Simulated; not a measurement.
# Ca4Ge8Au8, a composed functional: a self-consistent calculation at fixed positions

Program: an electronic-structure code (development build), plane waves with its own PAW datasets. The cell is a crystal's, with a point defect. It was generated, and needn't be a real material.

## Input

Lengths are in Å, energies in eV and positions fractional. Keys for the starting density, mixing and convergence are left out.

```yaml
crystal:
  lattice:
    - [2.194057, 6.595134, 5.128097]
    - [6.599734, -2.183821, 5.10158]
    - [2.184847, 2.170434, -5.087807]
  atoms:
    - { symbol: Ca, position: [0.995825, 0.010178, 0.002629] }
    - { symbol: Ca, position: [0.997933, 0.495623, 0.500934] }
    - { symbol: Ge, position: [0.504348, 0.243858, 0.75009] }
    - { symbol: Ca, position: [0.501969, 0.750241, 0.257257] }
    - { symbol: Au, position: [0.366637, 0.448018, 0.306312] }
    - { symbol: Au, position: [0.37073, 0.951209, 0.808245] }
    - { symbol: Au, position: [0.882891, 0.183675, 0.564584] }
    - { symbol: Au, position: [0.878094, 0.69639, 0.0684] }
    - { symbol: Au, position: [0.13402, 0.316181, 0.961692] }
    - { symbol: Au, position: [0.120347, 0.824065, 0.436126] }
    - { symbol: Au, position: [0.626907, 0.065587, 0.193811] }
    - { symbol: Au, position: [0.623228, 0.558125, 0.691938] }
    - { symbol: Ge, position: [0.191363, 0.081629, 0.498365] }
    - { symbol: Ge, position: [0.193599, 0.59881, 0.037836] }
    - { symbol: Ge, position: [0.688353, 0.346099, 0.275773] }
    - { symbol: Ge, position: [0.691137, 0.843728, 0.780923] }
    - { symbol: Ca, position: [0.314168, 0.152137, 0.221986] }
    - { symbol: Ge, position: [0.293797, 0.653875, 0.721461] }
    - { symbol: Ge, position: [0.810004, 0.396443, 0.97489] }
    - { symbol: Ge, position: [0.809178, 0.904818, 0.47243] }
kpoints:
  mp_grid: { grid: [3, 3, 3], shift: [0.0, 0.0, 0.5] }
magnetization:
  spin_polarized: false
scf:
  occupations: { method: fermi_dirac }
  lower_state_search: "off"
hamiltonian:
  pseudopotentials: { kind: paw }
  xc: { exchange: { pbe: 0.72, b88: 0.28 }, correlation: pbesol }
basis:
  ecutwfc: 420
```

## Result

- Free energy: -147131.5504 eV per cell, -7356.5775 eV per atom (its zero depends on the PAW datasets)
- Energy extrapolated to zero smearing: -147131.4342 eV per cell
- Valence electrons: 304
- k-points at the start of the run: 14
- Spin: not polarised

Electrons near each atom are the smooth valence density's integral over a sphere (radii in Å: Ca 1.40, Ge 1.40, Au 1.40). The spheres may overlap, only waves up to 11 Å⁻¹ are summed, and the values aren't ionic charges.

| Atom | Electrons |
|---|---|
| Ca 1 | 8.45 |
| Ca 2 | 8.41 |
| Ge 3 | 12.40 |
| Ca 4 | 8.42 |
| Au 5 | 18.05 |
| Au 6 | 18.02 |
| Au 7 | 18.05 |
| Au 8 | 18.04 |
| Au 9 | 18.01 |
| Au 10 | 18.11 |
| Au 11 | 18.05 |
| Au 12 | 17.98 |
| Ge 13 | 13.33 |
| Ge 14 | 13.31 |
| Ge 15 | 13.19 |
| Ge 16 | 13.17 |
| Ca 17 | 9.25 |
| Ge 18 | 13.09 |
| Ge 19 | 13.13 |
| Ge 20 | 13.20 |

Long-wave Fourier components of the smooth valence density, as its integral over the cell times exp(-iG·r), in electrons:

| h k l | d, Å | Re | Im |
|---|---|---|---|
| 1 0 0 | 8.081 | -0.56 | 1.96 |
| 0 1 0 | 7.721 | 1.16 | -1.78 |
| 1 1 0 | 6.814 | 6.02 | 7.75 |
| 0 0 1 | 5.638 | -0.33 | 1.90 |
| 0 1 -1 | 5.354 | -10.2 | -4.66 |
| 1 1 -1 | 5.099 | -84.4 | 6.31 |
| 1 -1 0 | 4.843 | -1.50 | -1.78 |
| 1 0 -1 | 4.684 | -1.09 | 8.04 |
| 1 0 1 | 4.566 | -0.25 | -7.59 |
| 2 1 0 | 4.191 | 2.48 | -7.16 |
| 2 0 0 | 4.040 | -33.1 | -4.32 |
| 1 2 0 | 4.039 | -33.5 | -5.22 |
| 0 1 1 | 4.029 | -31.8 | 0.63 |
| 1 -1 1 | 4.018 | -24.2 | 1.93 |

This state isn't known to be the ground state.
